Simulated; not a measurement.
# PaRh3, LDA: a self-consistent calculation at fixed positions

Program: an electronic-structure code (development build), plane waves with its own PAW datasets. The cell is a crystal's, with a point defect. It was generated, and needn't be a real material.

## Input

Lengths are in Å, energies in eV and positions fractional. Keys for the starting density, mixing and convergence are left out.

```yaml
crystal:
  lattice:
    - [4.145982, -0.004633, 0.004005]
    - [-0.004633, 4.137381, 0.007106]
    - [0.004005, 0.007106, 4.144116]
  atoms:
    - { symbol: Pa, position: [0.988976, 0.477408, 0.486014] }
    - { symbol: Rh, position: [0.493943, 0.003136, 0.496969] }
    - { symbol: Rh, position: [0.482443, 0.525123, 0.006935] }
    - { symbol: Rh, position: [0.991795, 0.989306, 0.009844] }
kpoints:
  mp_grid: { grid: [4, 4, 4], shift: [0.5, 0.0, 0.5] }
magnetization:
  spin_polarized: false
scf:
  occupations: { method: fermi_dirac }
  lower_state_search: "off"
hamiltonian:
  pseudopotentials: { kind: paw }
  xc: lda
basis:
  ecutwfc: 420
```

## Result

- Free energy: -32117.6088 eV per cell, -8029.4022 eV per atom (its zero depends on the PAW datasets)
- Energy extrapolated to zero smearing: -32117.5524 eV per cell
- Valence electrons: 64
- k-points at the start of the run: 32
- Spin: not polarised

Electrons near each atom are the smooth valence density's integral over a sphere (radii in Å: Pa 1.40, Rh 1.40). The spheres may overlap, only waves up to 11 Å⁻¹ are summed, and the values aren't ionic charges.

| Atom | Electrons |
|---|---|
| Pa 1 | 9.82 |
| Rh 2 | 16.27 |
| Rh 3 | 16.26 |
| Rh 4 | 16.27 |

Long-wave Fourier components of the smooth valence density, as its integral over the cell times exp(-iG·r), in electrons:

| h k l | d, Å | Re | Im |
|---|---|---|---|
| 1 0 0 | 4.146 | -5.80 | -0.77 |
| 0 0 1 | 4.144 | 5.85 | -2.32 |
| 0 1 0 | 4.137 | 6.05 | 1.64 |
| 1 0 1 | 2.934 | 6.10 | -0.93 |
| 0 1 1 | 2.933 | -5.93 | 3.21 |
| 1 -1 0 | 2.932 | 5.67 | 2.34 |
| 1 0 -1 | 2.928 | 6.09 | -0.12 |
| 1 1 0 | 2.925 | 6.03 | -0.37 |
| 0 1 -1 | 2.923 | -6.03 | 3.18 |
| 1 -1 -1 | 2.395 | 27.8 | 2.88 |
| 1 1 1 | 2.394 | 28.1 | 0.85 |
| 1 -1 1 | 2.392 | 28.0 | 1.92 |
| 1 1 -1 | 2.386 | 28.0 | 1.82 |
| 2 0 0 | 2.073 | 22.6 | 3.04 |

This state isn't known to be the ground state.
